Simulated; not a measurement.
# S2AuCr, PBE: a self-consistent calculation at fixed positions

Program: an electronic-structure code (development build), plane waves with its own PAW datasets. The cell is a known structure type with other elements put in, at an estimated volume. It was generated, and needn't be a real material.

## Input

Lengths are in Å, energies in eV and positions fractional. Keys for the starting density, mixing and convergence are left out.

```yaml
crystal:
  lattice:
    - [1.76841735, 3.06298887, 0.0]
    - [-1.76841735, 3.06298887, 0.0]
    - [0.0, -2.04198896, 6.32676009]
  atoms:
    - { symbol: S, position: [0.735, 0.735, 0.205] }
    - { symbol: S, position: [0.2579, 0.2579, 0.7737] }
    - { symbol: Au, position: [0.8517, 0.8517, 0.5551] }
    - { symbol: Cr, position: [0.0, 0.0, 0.0], spin: 3, spin_axis: [1.0, 0.0, 0.0] }
kpoints:
  mp_grid: { grid: [6, 6, 3], shift: [0.0, 0.0, 0.5] }
magnetization:
  noncollinear: true
  spin_orbit: false
  spin_spiral: { q: [-0.199, -0.317, -0.156] }
scf:
  occupations: { method: fermi_dirac, width: 0.0582 }
hamiltonian:
  pseudopotentials: { kind: paw }
  xc: pbe
basis:
  ecutwfc: 420
```

## Result

- Free energy: -18332.1402 eV per cell, -4583.0351 eV per atom (its zero depends on the PAW datasets)
- Energy extrapolated to zero smearing: -18332.1397 eV per cell
- Valence electrons: 45
- k-points at the start of the run: 56
- Spin: spinor wavefunctions

Electrons near each atom are the smooth valence density's integral over a sphere (radii in Å: S 1.32, Au 1.40, Cr 1.40). The spheres may overlap, only waves up to 11 Å⁻¹ are summed, and the values aren't ionic charges. The spin moments are the program's own, under a smooth weight round each atom that overlaps its neighbours', so an atom can show some of a neighbour's spin and they needn't add up to the total. Each is in the spiral's frame at its atom.

| Atom | Electrons | Spin moment (x, y, z), μB |
|---|---|---|
| S 1 | 5.60 | 0.00, 0.00, 0.00 |
| S 2 | 5.59 | 0.01, -0.01, 0.00 |
| Au 3 | 18.10 | 0.01, -0.02, 0.00 |
| Cr 4 | 13.35 | 2.54, 0.00, 0.00 |

Long-wave Fourier components of the smooth valence density, as its integral over the cell times exp(-iG·r), in electrons:

| h k l | d, Å | Re | Im |
|---|---|---|---|
| 0 0 1 | 6.327 | -1.18 | 5.81 |
| 0 0 2 | 3.163 | 14.0 | -8.51 |
| 1 0 0 | 3.024 | 16.0 | 9.42 |
| 0 1 0 | 3.024 | 16.0 | 9.42 |
| 1 1 -1 | 3.024 | 16.0 | -9.42 |
| 1 0 -1 | 2.915 | 0.99 | -10.7 |
| 0 1 -1 | 2.915 | 1.00 | -10.7 |
| 1 1 0 | 2.915 | 1.00 | 10.7 |
| 1 0 1 | 2.573 | 3.63 | -5.23 |
| 0 1 1 | 2.573 | 3.64 | -5.23 |
| 1 1 -2 | 2.573 | 3.64 | 5.23 |
| 0 1 -2 | 2.384 | 6.22 | 9.28 |
| 1 0 -2 | 2.384 | 6.21 | 9.28 |
| 1 1 1 | 2.384 | 6.22 | -9.28 |

This state isn't known to be the ground state.
